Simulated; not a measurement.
# PrS2Rb, PBE: a self-consistent calculation at fixed positions

Program: an electronic-structure code (development build), plane waves with its own PAW datasets. The cell is strained, with displaced atoms. It was generated, and needn't be a real material.

## Input

Lengths are in Å, energies in eV and positions fractional. Keys for the starting density, mixing and convergence are left out.

```yaml
crystal:
  lattice:
    - [4.369341, -0.04117, -0.055985]
    - [-2.220325, 3.533328, 0.063361]
    - [-2.297787, 1.265344, 7.248048]
  atoms:
    - { symbol: Pr, position: [0.486798, 0.425202, 0.578764], spin: 2, spin_axis: [1.0, 0.0, 0.0] }
    - { symbol: S, position: [0.296153, 0.797455, 0.759849] }
    - { symbol: S, position: [0.719574, 0.206452, 0.286729] }
    - { symbol: Rb, position: [0.941344, 0.985435, 0.966095] }
kpoints:
  mp_grid: { grid: [5, 5, 3], shift: [0.0, 0.5, 0.0] }
magnetization:
  noncollinear: true
  spin_orbit: false
  spin_spiral: { q: [0.0, 0.0, 0.5] }
scf:
  occupations: { method: fermi_dirac }
hamiltonian:
  pseudopotentials: { kind: paw }
  xc: pbe
basis:
  ecutwfc: 420
```

## Result

- Free energy: -12010.4061 eV per cell, -3002.6015 eV per atom (its zero depends on the PAW datasets)
- Energy extrapolated to zero smearing: -12010.3293 eV per cell
- Valence electrons: 34
- k-points at the start of the run: 38
- Spin: spinor wavefunctions

Electrons near each atom are the smooth valence density's integral over a sphere (radii in Å: Pr 1.40, S 1.32, Rb 1.40). The spheres may overlap, only waves up to 11 Å⁻¹ are summed, and the values aren't ionic charges. The spin moments are the program's own, under a smooth weight round each atom that overlaps its neighbours', so an atom can show some of a neighbour's spin and they needn't add up to the total. Each is in the spiral's frame at its atom.

| Atom | Electrons | Spin moment (x, y, z), μB |
|---|---|---|
| Pr 1 | 10.50 | 1.91, -0.01, 0.00 |
| S 2 | 5.65 | -0.01, 0.01, 0.00 |
| S 3 | 5.16 | -0.05, -0.07, 0.00 |
| Rb 4 | 7.60 | 0.00, 0.00, 0.00 |

Long-wave Fourier components of the smooth valence density, as its integral over the cell times exp(-iG·r), in electrons:

| h k l | d, Å | Re | Im |
|---|---|---|---|
| 0 0 1 | 7.205 | -3.04 | 6.73 |
| 1 -1 -1 | 3.707 | -1.63 | -0.35 |
| 1 0 0 | 3.618 | -3.91 | 1.27 |
| 0 0 2 | 3.603 | 1.82 | -1.79 |
| 1 -1 0 | 3.499 | 4.30 | -0.97 |
| 1 0 -1 | 3.494 | 4.20 | 3.89 |
| 0 1 0 | 3.455 | 0.94 | -2.55 |
| 0 1 1 | 3.360 | 4.86 | 2.33 |
| 1 -1 -2 | 3.125 | 14.9 | 4.21 |
| 1 0 1 | 3.023 | 14.1 | -1.14 |
| 0 1 -1 | 2.918 | 11.7 | 4.48 |
| 1 0 -2 | 2.818 | 3.27 | -4.25 |
| 1 -1 1 | 2.783 | 0.77 | 5.50 |
| 0 1 2 | 2.753 | -1.62 | 4.40 |

This state isn't known to be the ground state. An open f shell has many self-consistent states, and a run often ends in a higher one.
